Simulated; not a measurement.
# SnSe4Cu2Hg, r2SCAN: a self-consistent calculation at fixed positions

Program: an electronic-structure code (development build), plane waves with its own PAW datasets. The cell is a crystal's, with a point defect. It was generated, and needn't be a real material.

## Input

Lengths are in Å, energies in eV and positions fractional. Keys for the starting density, mixing and convergence are left out.

```yaml
crystal:
  lattice:
    - [0.023319, 5.861294, 0.035417]
    - [5.872313, 0.023319, 0.000451]
    - [2.947375, 2.907618, -5.7067]
  atoms:
    - { symbol: Sn, position: [0.508372, 0.514374, 0.993253] }
    - { symbol: Se, position: [0.370795, 0.389496, 0.735919] }
    - { symbol: Se, position: [0.627564, 0.117595, 0.273602] }
    - { symbol: Se, position: [0.863233, 0.880097, 0.730348] }
    - { symbol: Cu, position: [0.126641, 0.600449, 0.277188] }
    - { symbol: Cu, position: [0.743902, 0.237226, 0.511037] }
    - { symbol: Se, position: [0.251164, 0.765969, 0.495252] }
    - { symbol: Hg, position: [0.984483, 0.983165, 0.006113] }
kpoints:
  mp_grid: { grid: [4, 4, 3], shift: [0.0, 0.5, 0.5] }
magnetization:
  spin_polarized: false
scf:
  occupations: { method: fermi_dirac, width: 0.0693 }
  lower_state_search: "off"
hamiltonian:
  pseudopotentials: { kind: paw }
  xc: r2scan
basis:
  ecutwfc: 500
```

## Result

- Free energy: -55039.0029 eV per cell, -6879.8754 eV per atom (its zero depends on the PAW datasets)
- Energy extrapolated to zero smearing: -55038.9699 eV per cell
- Valence electrons: 136
- k-points at the start of the run: 24
- Spin: not polarised

Electrons near each atom are the smooth valence density's integral over a sphere (radii in Å: Sn 1.40, Se 1.40, Cu 1.40, Hg 1.40). The spheres may overlap, only waves up to 11 Å⁻¹ are summed, and the values aren't ionic charges.

| Atom | Electrons |
|---|---|
| Sn 1 | 12.34 |
| Se 2 | 15.10 |
| Se 3 | 15.14 |
| Se 4 | 15.24 |
| Cu 5 | 18.45 |
| Cu 6 | 18.54 |
| Se 7 | 15.06 |
| Hg 8 | 18.67 |

Long-wave Fourier components of the smooth valence density, as the integral over the cell of the density times exp(-iG·r), in electrons:

| h k l | d, Å | Re | Im |
|---|---|---|---|
| 0 0 1 | 5.724 | -10.6 | -2.59 |
| 1 0 0 | 5.243 | 6.72 | 3.66 |
| 0 1 0 | 5.225 | 4.05 | 0.85 |
| 0 1 1 | 5.225 | 5.18 | 7.52 |
| 1 0 1 | 5.191 | 1.12 | -5.11 |
| 1 1 1 | 4.165 | -0.14 | -2.67 |
| 1 -1 0 | 4.132 | -7.00 | 6.10 |
| 1 1 0 | 3.382 | 46.7 | 52.3 |
| 1 -1 -1 | 3.364 | 50.5 | -48.5 |
| 1 1 2 | 3.354 | 47.7 | -48.5 |
| 1 -1 1 | 3.337 | 51.3 | 48.1 |
| 1 0 -1 | 3.216 | 8.64 | 2.15 |
| 0 1 -1 | 3.200 | 0.69 | 2.78 |
| 0 1 2 | 3.200 | 8.06 | -6.75 |

This state isn't known to be the ground state.
